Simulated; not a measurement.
# Y3Ni2N3B2, a composed functional: a self-consistent calculation at fixed positions

Program: an electronic-structure code (development build), plane waves with its own PAW datasets. The cell is a known structure type with other elements put in, then strained and with its atoms displaced. It was generated, and needn't be a real material.

## Input

Lengths are in Å, energies in eV and positions fractional. Keys for the starting density, mixing and convergence are left out.

```yaml
crystal:
  lattice:
    - [0.054917, 3.669539, -0.018083]
    - [3.778431, 0.054917, -0.139148]
    - [2.300267, 1.912079, -9.978302]
  atoms:
    - { symbol: "Y", position: [0.365996, 0.380618, 0.251142] }
    - { symbol: "Y", position: [0.639346, 0.641318, 0.741487] }
    - { symbol: Ni, position: [0.269519, 0.74698, 0.511246] }
    - { symbol: Ni, position: [0.757554, 0.246979, 0.494758] }
    - { symbol: "N", position: [0.111819, 0.10661, 0.749574] }
    - { symbol: "N", position: [0.878833, 0.879871, 0.24526] }
    - { symbol: "Y", position: [0.984212, 0.978377, 0.003933] }
    - { symbol: "N", position: [0.513271, 0.476951, 0.995248] }
    - { symbol: B, position: [0.179379, 0.197529, 0.624497] }
    - { symbol: B, position: [0.803223, 0.828392, 0.386722] }
kpoints:
  mp_grid: { grid: [5, 5, 2], shift: [0.0, 0.0, 0.0] }
magnetization:
  spin_polarized: false
scf:
  occupations: { method: methfessel_paxton, width: 0.1291 }
  lower_state_search: "off"
hamiltonian:
  pseudopotentials: { kind: paw }
  xc: { exchange: slater, correlation: vwn5 }
basis:
  ecutwfc: 420
```

## Result

- Free energy: -24217.0356 eV per cell, -2421.7036 eV per atom (its zero depends on the PAW datasets)
- Energy extrapolated to zero smearing: -24217.0346 eV per cell
- Valence electrons: 90
- k-points at the start of the run: 26
- Spin: not polarised

Electrons near each atom are the smooth valence density's integral over a sphere (radii in Å: Y 1.40, Ni 1.38, N 1.02, B 1.15). The spheres may overlap, only waves up to 11 Å⁻¹ are summed, and the values aren't ionic charges.

| Atom | Electrons |
|---|---|
| Y 1 | 8.87 |
| Y 2 | 8.89 |
| Ni 3 | 17.97 |
| Ni 4 | 17.94 |
| N 5 | 5.22 |
| N 6 | 5.01 |
| Y 7 | 8.86 |
| N 8 | 4.64 |
| B 9 | 4.12 |
| B 10 | 3.49 |

Long-wave Fourier components of the smooth valence density, as its integral over the cell times exp(-iG·r), in electrons:

| h k l | d, Å | Re | Im |
|---|---|---|---|
| 0 0 1 | 9.879 | -24.6 | 0.68 |
| 0 0 2 | 4.939 | 20.3 | -2.40 |
| 0 1 1 | 3.755 | -1.94 | 0.63 |
| 0 1 0 | 3.652 | 1.00 | 1.02 |
| 1 0 1 | 3.612 | 2.15 | 0.65 |
| 1 0 0 | 3.601 | 0.10 | 1.43 |
| 0 1 2 | 3.383 | 5.55 | -0.51 |
| 0 0 3 | 3.293 | -16.0 | 1.36 |
| 1 0 2 | 3.216 | -1.97 | 0.80 |
| 1 0 -1 | 3.193 | 2.90 | 0.48 |
| 0 1 -1 | 3.170 | 4.49 | -0.24 |
| 0 1 3 | 2.836 | 1.87 | -1.24 |
| 1 0 3 | 2.700 | 10.5 | -0.77 |
| 1 0 -2 | 2.677 | 5.96 | 1.03 |

This state isn't known to be the ground state.
